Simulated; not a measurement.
# Tl3Pt3, PBE: a self-consistent calculation at fixed positions

Program: an electronic-structure code (development build), plane waves with its own PAW datasets. The cell is a crystal's, with a point defect. It was generated, and needn't be a real material.

## Input

Lengths are in Å, energies in eV and positions fractional. Keys for the starting density, mixing and convergence are left out.

```yaml
crystal:
  lattice:
    - [2.81101, 4.820683, -0.004192]
    - [-2.751747, 4.786467, -0.038305]
    - [0.028234, -0.020307, 4.611869]
  atoms:
    - { symbol: Tl, position: [0.561458, 0.451399, 0.94392] }
    - { symbol: Tl, position: [0.540956, 0.015105, 0.016168] }
    - { symbol: Pt, position: [0.023915, 0.49427, 0.007394] }
    - { symbol: Tl, position: [0.974854, 0.974388, 0.947663] }
    - { symbol: Pt, position: [0.274384, 0.383442, 0.514903] }
    - { symbol: Pt, position: [0.673971, 0.647555, 0.609227] }
kpoints:
  mp_grid: { grid: [4, 4, 4], shift: [0.5, 0.0, 0.0] }
magnetization:
  spin_polarized: false
scf:
  occupations: { method: cold, width: 0.1567 }
  lower_state_search: "off"
hamiltonian:
  pseudopotentials: { kind: paw }
  xc: pbe
basis:
  ecutwfc: 420
```

## Result

- Free energy: -71891.8278 eV per cell, -11981.9713 eV per atom (its zero depends on the PAW datasets)
- Energy extrapolated to zero smearing: -71891.8282 eV per cell
- Valence electrons: 93
- k-points at the start of the run: 32
- Spin: not polarised

Electrons near each atom are the smooth valence density's integral over a sphere (radii in Å: Tl 1.40, Pt 1.40). The spheres may overlap, only waves up to 11 Å⁻¹ are summed, and the values aren't ionic charges.

| Atom | Electrons |
|---|---|
| Tl 1 | 12.20 |
| Tl 2 | 11.86 |
| Pt 3 | 17.32 |
| Tl 4 | 11.74 |
| Pt 5 | 16.98 |
| Pt 6 | 17.42 |

Long-wave Fourier components of the smooth valence density, as its integral over the cell times exp(-iG·r), in electrons:

| h k l | d, Å | Re | Im |
|---|---|---|---|
| 1 0 0 | 4.840 | -3.47 | 4.09 |
| 1 1 0 | 4.803 | -19.0 | 6.41 |
| 0 1 0 | 4.788 | -24.2 | -0.94 |
| 0 0 1 | 4.612 | 16.6 | 15.3 |
| 1 0 1 | 3.349 | 4.06 | 4.12 |
| 0 1 -1 | 3.347 | 15.4 | 4.13 |
| 1 1 -1 | 3.341 | -0.16 | 1.74 |
| 1 0 -1 | 3.328 | 17.8 | 11.1 |
| 1 1 1 | 3.312 | 11.2 | 6.34 |
| 0 1 1 | 3.297 | 5.24 | -7.20 |
| 2 1 0 | 2.790 | 14.7 | 9.21 |
| 1 -1 0 | 2.781 | 12.7 | 3.52 |
| 1 2 0 | 2.760 | 23.1 | 2.76 |
| 2 0 0 | 2.420 | 8.26 | -11.6 |

This state isn't known to be the ground state.
